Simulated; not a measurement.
# SnTl2Ge2S6, r2SCAN: a self-consistent calculation at fixed positions

Program: an electronic-structure code (development build), plane waves with its own PAW datasets. The cell is a known structure type with other elements put in, at an estimated volume. It was generated, and needn't be a real material.

## Input

Lengths are in Å, energies in eV and positions fractional. Keys for the starting density, mixing and convergence are left out.

```yaml
crystal:
  lattice:
    - [6.714559, 0.0, 0.0]
    - [-3.357279, 5.814979, 0.0]
    - [0.0, 0.0, 7.201063]
  atoms:
    - { symbol: Sn, position: [0.0, 0.0, 0.0] }
    - { symbol: Tl, position: [0.33333, 0.66667, 0.3823] }
    - { symbol: Tl, position: [0.66667, 0.33333, 0.6177] }
    - { symbol: Ge, position: [0.33333, 0.66667, 0.9266] }
    - { symbol: Ge, position: [0.66667, 0.33333, 0.0734] }
    - { symbol: S, position: [0.2051, 0.3346, 0.7684] }
    - { symbol: S, position: [0.6654, 0.8705, 0.7684] }
    - { symbol: S, position: [0.1295, 0.7949, 0.7684] }
    - { symbol: S, position: [0.7949, 0.6654, 0.2316] }
    - { symbol: S, position: [0.3346, 0.1295, 0.2316] }
    - { symbol: S, position: [0.8705, 0.2051, 0.2316] }
kpoints:
  mp_grid: { grid: [3, 3, 3], shift: [0.0, 0.0, 0.5] }
magnetization:
  spin_polarized: false
scf:
  occupations: { method: fermi_dirac }
  lower_state_search: "off"
hamiltonian:
  pseudopotentials: { kind: paw }
  xc: r2scan
basis:
  ecutwfc: 500
```

## Result

- Free energy: -42999.5784 eV per cell, -3909.0526 eV per atom (its zero depends on the PAW datasets)
- Energy extrapolated to zero smearing: -42999.4608 eV per cell
- Valence electrons: 104
- k-points at the start of the run: 8
- Spin: not polarised

Electrons near each atom are the smooth valence density's integral over a sphere (radii in Å: Sn 1.40, Tl 1.40, Ge 1.40, S 1.32). The spheres may overlap, only waves up to 11 Å⁻¹ are summed, and the values aren't ionic charges.

| Atom | Electrons |
|---|---|
| Sn 1 | 12.19 |
| Tl 2 | 11.11 |
| Tl 3 | 11.11 |
| Ge 4 | 13.08 |
| Ge 5 | 13.08 |
| S 6 | 5.31 |
| S 7 | 5.31 |
| S 8 | 5.31 |
| S 9 | 5.31 |
| S 10 | 5.31 |
| S 11 | 5.31 |

Long-wave Fourier components of the smooth valence density, as its integral over the cell times exp(-iG·r), in electrons:

| h k l | d, Å | Re | Im |
|---|---|---|---|
| 0 0 1 | 7.201 | 22.2 | 0.00 |
| 0 1 0 | 5.815 | -6.89 | 0.00 |
| 1 0 0 | 5.815 | -6.89 | 0.00 |
| 1 -1 0 | 5.815 | -6.89 | 0.00 |
| 0 1 1 | 4.524 | 3.08 | 0.00 |
| 0 1 -1 | 4.524 | 12.3 | 0.00 |
| 1 0 1 | 4.524 | 12.3 | 0.00 |
| 1 0 -1 | 4.524 | 3.08 | 0.00 |
| 1 -1 1 | 4.524 | 3.08 | 0.00 |
| 1 -1 -1 | 4.524 | 12.3 | 0.00 |
| 0 0 2 | 3.600 | 3.49 | 0.00 |
| 1 1 0 | 3.357 | 37.8 | 0.00 |
| 1 -2 0 | 3.357 | 37.8 | 0.00 |
| 2 -1 0 | 3.357 | 37.8 | 0.00 |

This state isn't known to be the ground state.
